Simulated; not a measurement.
# Br2Se2Hf2, r2SCAN: a self-consistent calculation at fixed positions

Program: an electronic-structure code (development build), plane waves with its own PAW datasets. The cell is disordered. It was generated, and needn't be a real material.

## Input

Lengths are in Å, energies in eV and positions fractional. Keys for the starting density, mixing and convergence are left out.

```yaml
crystal:
  lattice:
    - [5.50171, 0.016733, 1.497715]
    - [-1.109439, 4.999399, 0.662005]
    - [-0.79424, -0.348833, 5.857262]
  atoms:
    - { symbol: Br, position: [0.102819, 0.271173, 0.667324] }
    - { symbol: Br, position: [0.467722, 0.129568, 0.905726] }
    - { symbol: Se, position: [0.353125, 0.878503, 0.527171] }
    - { symbol: Se, position: [0.185235, 0.671785, 0.147879] }
    - { symbol: Hf, position: [0.786984, 0.697799, 0.796745] }
    - { symbol: Hf, position: [0.863184, 0.105275, 0.234925] }
kpoints:
  mp_grid: { grid: [3, 4, 3], shift: [0.0, 0.5, 0.5] }
magnetization:
  spin_polarized: false
scf:
  occupations: { method: fermi_dirac, width: 0.1194 }
  lower_state_search: "off"
hamiltonian:
  pseudopotentials: { kind: paw }
  xc: r2scan
basis:
  ecutwfc: 500
```

## Result

- Free energy: -48006.3924 eV per cell, -8001.0654 eV per atom (its zero depends on the PAW datasets)
- Energy extrapolated to zero smearing: -48006.2859 eV per cell
- Valence electrons: 98
- k-points at the start of the run: 18
- Spin: not polarised

Electrons near each atom are the smooth valence density's integral over a sphere (radii in Å: Br 1.40, Se 1.40, Hf 1.40). The spheres may overlap, only waves up to 11 Å⁻¹ are summed, and the values aren't ionic charges.

| Atom | Electrons |
|---|---|
| Br 1 | 6.09 |
| Br 2 | 6.10 |
| Se 3 | 14.87 |
| Se 4 | 14.85 |
| Hf 5 | 23.48 |
| Hf 6 | 23.49 |

Long-wave Fourier components of the smooth valence density, as its integral over the cell times exp(-iG·r), in electrons:

| h k l | d, Å | Re | Im |
|---|---|---|---|
| 0 0 1 | 5.826 | 5.05 | -2.04 |
| 1 0 0 | 5.555 | 16.0 | 10.4 |
| 0 1 0 | 5.049 | 16.4 | 20.3 |
| 1 0 1 | 4.360 | -0.53 | -2.63 |
| 1 -1 0 | 4.139 | -7.33 | 8.74 |
| 0 1 1 | 4.073 | -28.0 | -12.6 |
| 1 0 -1 | 3.749 | 16.4 | 23.3 |
| 0 1 -1 | 3.601 | 7.05 | 15.7 |
| 1 1 0 | 3.432 | 2.88 | -0.79 |
| 1 -1 1 | 3.391 | 34.5 | 19.2 |
| 1 -1 -1 | 3.358 | -21.2 | -24.4 |
| 1 1 1 | 3.216 | 13.6 | -24.4 |
| 0 0 2 | 2.913 | -23.8 | -7.54 |
| 2 0 0 | 2.777 | -24.0 | 24.9 |

This state isn't known to be the ground state.
